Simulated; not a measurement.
# Sb4Yb2Mg4, r2SCAN: a self-consistent calculation at fixed positions

Program: an electronic-structure code (development build), plane waves with its own PAW datasets. The cell matches entry 7222677 of the Crystallography Open Database, at 1.024 times its volume per atom.

## Input

Lengths are in Å, energies in eV and positions fractional. Keys for the starting density, mixing and convergence are left out.

```yaml
crystal:
  lattice:
    - [9.37465374, 0.0, 0.0]
    - [-2.34366344, 4.05934603, 0.0]
    - [0.0, 0.0, 7.60052572]
  atoms:
    - { symbol: Sb, position: [0.33335, 0.3333, 0.24529] }
    - { symbol: Sb, position: [0.83335, 0.3333, 0.24529] }
    - { symbol: Sb, position: [0.16665, 0.6667, 0.75471] }
    - { symbol: Sb, position: [0.66665, 0.6667, 0.75471] }
    - { symbol: Yb, position: [0.0, 0.0, 0.0] }
    - { symbol: Yb, position: [0.5, 0.0, 0.0] }
    - { symbol: Mg, position: [0.33335, 0.3333, 0.6317] }
    - { symbol: Mg, position: [0.83335, 0.3333, 0.6317] }
    - { symbol: Mg, position: [0.16665, 0.6667, 0.3683] }
    - { symbol: Mg, position: [0.66665, 0.6667, 0.3683] }
kpoints:
  mp_grid: { grid: [3, 5, 3], shift: [0.5, 0.0, 0.0] }
magnetization:
  spin_polarized: true
scf:
  occupations: { method: fermi_dirac, width: 0.0103 }
hamiltonian:
  pseudopotentials: { kind: paw }
  xc: r2scan
basis:
  ecutwfc: 500
```

## Result

- Free energy: -61322.2699 eV per cell, -6132.2270 eV per atom (its zero depends on the PAW datasets)
- Energy extrapolated to zero smearing: -61322.2699 eV per cell
- Valence electrons: 148
- k-points at the start of the run: 23
- Spin: collinear, with every site's spin moment under 0.01 μB

Electrons near each atom are the smooth valence density's integral over a sphere (radii in Å: Sb 1.40, Yb 1.40, Mg 1.40). The spheres may overlap, only waves up to 11 Å⁻¹ are summed, and the values aren't ionic charges.

| Atom | Electrons |
|---|---|
| Sb 1 | 13.29 |
| Sb 2 | 13.29 |
| Sb 3 | 13.29 |
| Sb 4 | 13.29 |
| Yb 5 | 21.98 |
| Yb 6 | 21.98 |
| Mg 7 | 8.85 |
| Mg 8 | 8.85 |
| Mg 9 | 8.85 |
| Mg 10 | 8.85 |

Long-wave Fourier components of the smooth valence density, as its integral over the cell times exp(-iG·r), in electrons:

| h k l | d, Å | Re | Im |
|---|---|---|---|
| 0 0 1 | 7.601 | 21.1 | 0.00 |
| 2 -1 0 | 4.059 | -0.03 | 0.00 |
| 0 0 2 | 3.800 | -8.10 | 0.00 |
| 0 1 1 | 3.581 | 29.6 | 0.00 |
| 0 1 -1 | 3.581 | 61.9 | 0.00 |
| 2 -1 1 | 3.581 | 29.6 | 0.00 |
| 2 -1 -1 | 3.581 | 61.9 | 0.00 |
| 2 0 1 | 3.581 | 61.9 | 0.00 |
| 2 0 -1 | 3.581 | 29.6 | 0.00 |
| 0 1 2 | 2.774 | 24.0 | 0.00 |
| 0 1 -2 | 2.774 | 74.3 | 0.00 |
| 2 -1 2 | 2.774 | 24.0 | 0.00 |
| 2 -1 -2 | 2.774 | 74.3 | 0.00 |
| 2 0 2 | 2.774 | 74.3 | 0.00 |

This state isn't known to be the ground state.
